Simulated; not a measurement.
# H2O2CAs2, PBE: a self-consistent calculation at fixed positions

Program: an electronic-structure code (development build), plane waves with its own PAW datasets. The cell is a known structure type with other elements put in, then strained and with its atoms displaced. It was generated, and needn't be a real material.

## Input

Lengths are in Å, energies in eV and positions fractional. Keys for the starting density, mixing and convergence are left out.

```yaml
crystal:
  lattice:
    - [3.130033, -0.024221, 0.005869]
    - [-1.585992, 2.571304, 0.094071]
    - [0.062384, 1.190625, 33.824878]
  atoms:
    - { symbol: H, position: [0.649283, 0.280926, 0.386024] }
    - { symbol: O, position: [0.650848, 0.342115, 0.41949] }
    - { symbol: C, position: [0.999217, 0.003972, 0.46112] }
    - { symbol: O, position: [0.321878, 0.662224, 0.498632] }
    - { symbol: H, position: [0.305931, 0.700026, 0.532545] }
    - { symbol: As, position: [0.30756, 0.639428, 0.618213] }
    - { symbol: As, position: [0.688669, 0.348237, 0.617099] }
kpoints:
  mp_grid: { grid: [7, 7, 1], shift: [0.0, 0.0, 0.0] }
magnetization:
  spin_polarized: false
scf:
  occupations: { method: fermi_dirac }
  lower_state_search: "off"
hamiltonian:
  pseudopotentials: { kind: paw }
  xc: pbe
basis:
  ecutwfc: 420
```

## Result

- Free energy: -11100.3324 eV per cell, -1585.7618 eV per atom (its zero depends on the PAW datasets)
- Energy extrapolated to zero smearing: -11100.3182 eV per cell
- Valence electrons: 48
- k-points at the start of the run: 25
- Spin: not polarised

Electrons near each atom are the smooth valence density's integral over a sphere (radii in Å: H 0.66, O 0.95, C 1.06, As 1.40). The spheres may overlap, only waves up to 11 Å⁻¹ are summed, and the values aren't ionic charges.

| Atom | Electrons |
|---|---|
| H 1 | 0.68 |
| O 2 | 5.46 |
| C 3 | 2.76 |
| O 4 | 5.48 |
| H 5 | 0.69 |
| As 6 | 18.64 |
| As 7 | 18.64 |

Long-wave Fourier components of the smooth valence density, as its integral over the cell times exp(-iG·r), in electrons:

| h k l | d, Å | Re | Im |
|---|---|---|---|
| 0 0 1 | 33.755 | -38.9 | 15.7 |
| 0 0 2 | 16.878 | 16.4 | -21.8 |
| 0 0 3 | 11.252 | 8.12 | 14.2 |
| 0 0 4 | 8.439 | -22.7 | 2.94 |
| 0 0 5 | 6.751 | 21.4 | -20.1 |
| 0 0 6 | 5.626 | -6.92 | 27.9 |
| 0 0 7 | 4.822 | -11.6 | -22.2 |
| 0 0 8 | 4.219 | 24.0 | 6.25 |
| 0 0 9 | 3.751 | -24.6 | 11.5 |
| 0 0 10 | 3.376 | 14.5 | -22.2 |
| 0 0 11 | 3.069 | -0.23 | 21.3 |
| 0 0 12 | 2.813 | -10.4 | -10.2 |
| 1 -1 0 | 2.688 | -12.3 | -0.08 |
| 1 -1 -1 | 2.687 | 11.8 | 5.75 |

This state isn't known to be the ground state.
